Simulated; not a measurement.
# Se6Tl6Si2, PBE: a self-consistent calculation at fixed positions

Program: an electronic-structure code (development build), plane waves with its own PAW datasets. The cell is a known structure type with other elements put in, then strained and with its atoms displaced. It was generated, and needn't be a real material.

## Input

Lengths are in Å, energies in eV and positions fractional. Keys for the starting density, mixing and convergence are left out.

```yaml
crystal:
  lattice:
    - [5.65095, 0.028253, 0.024259]
    - [0.051438, 10.277285, -0.25924]
    - [-0.892297, -0.178959, 6.974389]
  atoms:
    - { symbol: Se, position: [0.69361, 0.247562, 0.457447] }
    - { symbol: Se, position: [0.299644, 0.745282, 0.549431] }
    - { symbol: Se, position: [0.256283, 0.080803, 0.170113] }
    - { symbol: Se, position: [0.749879, 0.579901, 0.82356] }
    - { symbol: Se, position: [0.754181, 0.920302, 0.831689] }
    - { symbol: Se, position: [0.257993, 0.414486, 0.172728] }
    - { symbol: Tl, position: [0.744942, 0.555727, 0.335904] }
    - { symbol: Tl, position: [0.26171, 0.060043, 0.671405] }
    - { symbol: Tl, position: [0.272859, 0.444659, 0.669587] }
    - { symbol: Tl, position: [0.732279, 0.941857, 0.332862] }
    - { symbol: Tl, position: [0.812208, 0.246129, 0.982392] }
    - { symbol: Tl, position: [0.201213, 0.740057, 0.021187] }
    - { symbol: Si, position: [0.399074, 0.246855, 0.25592] }
    - { symbol: Si, position: [0.601385, 0.749224, 0.748288] }
kpoints:
  mp_grid: { grid: [3, 2, 3], shift: [0.0, 0.0, 0.0] }
magnetization:
  spin_polarized: false
scf:
  occupations: { method: fermi_dirac }
  lower_state_search: "off"
hamiltonian:
  pseudopotentials: { kind: paw }
  xc: pbe
basis:
  ecutwfc: 420
```

## Result

- Free energy: -102751.4958 eV per cell, -7339.3926 eV per atom (its zero depends on the PAW datasets)
- Energy extrapolated to zero smearing: -102751.3912 eV per cell
- Valence electrons: 182
- k-points at the start of the run: 10
- Spin: not polarised

Electrons near each atom are the smooth valence density's integral over a sphere (radii in Å: Se 1.40, Tl 1.40, Si 1.40). The spheres may overlap, only waves up to 11 Å⁻¹ are summed, and the values aren't ionic charges.

| Atom | Electrons |
|---|---|
| Se 1 | 15.21 |
| Se 2 | 15.18 |
| Se 3 | 15.35 |
| Se 4 | 15.28 |
| Se 5 | 15.27 |
| Se 6 | 15.29 |
| Tl 7 | 11.15 |
| Tl 8 | 11.15 |
| Tl 9 | 11.16 |
| Tl 10 | 11.16 |
| Tl 11 | 11.17 |
| Tl 12 | 11.17 |
| Si 13 | 4.93 |
| Si 14 | 4.69 |

Long-wave Fourier components of the smooth valence density, as its integral over the cell times exp(-iG·r), in electrons:

| h k l | d, Å | Re | Im |
|---|---|---|---|
| 0 1 0 | 10.267 | -0.58 | -0.69 |
| 0 0 1 | 6.971 | -0.49 | 0.79 |
| 0 1 -1 | 5.907 | 23.8 | 0.35 |
| 0 1 1 | 5.638 | -21.6 | -0.86 |
| 1 0 0 | 5.608 | -11.2 | -0.41 |
| 0 2 0 | 5.134 | 6.28 | -2.93 |
| 1 1 0 | 4.929 | 1.13 | 1.90 |
| 1 -1 0 | 4.914 | -0.56 | 0.30 |
| 1 0 -1 | 4.657 | 28.0 | -1.59 |
| 1 1 -1 | 4.301 | -18.2 | -2.50 |
| 0 2 -1 | 4.237 | 4.70 | -0.47 |
| 1 -1 -1 | 4.184 | 17.9 | 0.79 |
| 1 0 1 | 4.130 | 3.86 | -0.11 |
| 0 2 1 | 4.038 | 7.49 | 0.82 |

This state isn't known to be the ground state.
